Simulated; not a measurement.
# SrGa4, r2SCAN: a self-consistent calculation at fixed positions

Program: an electronic-structure code (development build), plane waves with its own PAW datasets. The cell is a slab in vacuum. It was generated, and needn't be a real material.

## Input

Lengths are in Å, energies in eV and positions fractional. Keys for the starting density, mixing and convergence are left out.

```yaml
crystal:
  lattice:
    - [9.98646, 0.0, 0.0]
    - [-1.027553, -5.97379, 0.0]
    - [0.0, 0.0, 17.97896261]
  atoms:
    - { symbol: Sr, position: [0.811732, 0.093744, 0.49724277] }
    - { symbol: Ga, position: [0.140149, 0.356908, 0.51780068] }
    - { symbol: Ga, position: [0.495547, 0.813164, 0.48675468] }
    - { symbol: Ga, position: [0.659019, 0.528389, 0.47277478] }
    - { symbol: Ga, position: [0.954683, 0.633997, 0.52722523] }
kpoints:
  mp_grid: { grid: [2, 3, 1], shift: [0.5, 0.0, 0.0] }
magnetization:
  spin_polarized: false
scf:
  occupations: { method: fermi_dirac, width: 0.0207 }
  lower_state_search: "off"
hamiltonian:
  pseudopotentials: { kind: paw }
  xc: r2scan
efield:
  axis: 3
  dipole_correction: true
basis:
  ecutwfc: 500
```

## Result

- Free energy: -18710.7147 eV per cell, -3742.1429 eV per atom (its zero depends on the PAW datasets)
- Energy extrapolated to zero smearing: -18710.7092 eV per cell
- Valence electrons: 62
- k-points at the start of the run: 3
- Spin: not polarised

Electrons near each atom are the smooth valence density's integral over a sphere (radii in Å: Sr 1.40, Ga 1.40). The spheres may overlap, only waves up to 11 Å⁻¹ are summed, and the values aren't ionic charges.

| Atom | Electrons |
|---|---|
| Sr 1 | 7.92 |
| Ga 2 | 11.58 |
| Ga 3 | 11.64 |
| Ga 4 | 11.74 |
| Ga 5 | 11.70 |

Long-wave Fourier components of the smooth valence density, as its integral over the cell times exp(-iG·r), in electrons:

| h k l | d, Å | Re | Im |
|---|---|---|---|
| 0 0 1 | 17.979 | -60.5 | 0.20 |
| 1 0 0 | 9.842 | 4.02 | 12.3 |
| 0 0 2 | 8.989 | 56.4 | -0.39 |
| 1 0 1 | 8.633 | -1.51 | -6.89 |
| 1 0 -1 | 8.633 | -6.19 | -16.9 |
| 1 0 2 | 6.638 | -1.07 | 1.25 |
| 1 0 -2 | 6.638 | 7.84 | 20.3 |
| 0 0 3 | 5.993 | -50.4 | 0.56 |
| 0 1 0 | 5.974 | -15.8 | 8.26 |
| 0 1 1 | 5.669 | 16.0 | -8.66 |
| 0 1 -1 | 5.669 | 14.7 | -7.44 |
| 1 -1 0 | 5.540 | -0.87 | 9.63 |
| 1 -1 1 | 5.295 | 0.96 | -11.1 |
| 1 -1 -1 | 5.295 | 0.83 | -8.25 |

This state isn't known to be the ground state.
